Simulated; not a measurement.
# Th, PBE: a self-consistent calculation at fixed positions

Program: an electronic-structure code (development build), plane waves with its own PAW datasets. The system is an isolated atom, molecule or cluster in a periodic box.

## Input

Lengths are in Å, energies in eV and positions fractional. Keys for the starting density, mixing and convergence are left out.

```yaml
crystal:
  lattice:
    - [6.848967, 0.0, 0.0]
    - [0.0, 7.38526, 0.0]
    - [0.0, 0.0, 5.440717]
  atoms:
    - { symbol: Th, position: [0.444329, 0.433623, 0.587281] }
kpoints:
  mp_grid: { grid: [1, 1, 1], shift: [0.0, 0.0, 0.0] }
magnetization:
  spin_polarized: false
scf:
  occupations: { method: fermi_dirac }
  lower_state_search: "off"
hamiltonian:
  pseudopotentials: { kind: paw }
  xc: pbe
basis:
  ecutwfc: 420
```

## Result

- Free energy: -13229.0007 eV per cell, -13229.0007 eV per atom (its zero depends on the PAW datasets)
- Energy extrapolated to zero smearing: -13228.7615 eV per cell
- Valence electrons: 12
- k-points at the start of the run: 1
- Spin: not polarised

Electrons near each atom are the smooth valence density's integral over a sphere (radii in Å: Th 1.40). The spheres may overlap, only waves up to 11 Å⁻¹ are summed, and the values aren't ionic charges.

| Atom | Electrons |
|---|---|
| Th 1 | 8.36 |

Long-wave Fourier components of the smooth valence density, as its integral over the cell times exp(-iG·r), in electrons:

| h k l | d, Å | Re | Im |
|---|---|---|---|
| 0 1 0 | 7.385 | -8.67 | -3.84 |
| 1 0 0 | 6.849 | -8.55 | -3.12 |
| 0 0 1 | 5.441 | -6.56 | 4.01 |
| 1 1 0 | 5.022 | 5.36 | 5.17 |
| 1 -1 0 | 5.022 | 7.43 | -0.50 |
| 0 1 1 | 4.380 | 6.33 | -0.84 |
| 0 1 -1 | 4.380 | 3.63 | 5.25 |
| 1 0 1 | 4.260 | 6.05 | -1.22 |
| 1 0 -1 | 4.260 | 3.84 | 4.83 |
| 0 2 0 | 3.693 | 3.81 | 4.20 |
| 1 1 1 | 3.690 | -5.07 | -1.13 |
| 1 1 -1 | 3.690 | -1.31 | -5.03 |
| 1 -1 1 | 3.690 | -4.24 | 3.00 |
| 1 -1 -1 | 3.690 | -4.60 | -2.40 |

This state isn't known to be the ground state.
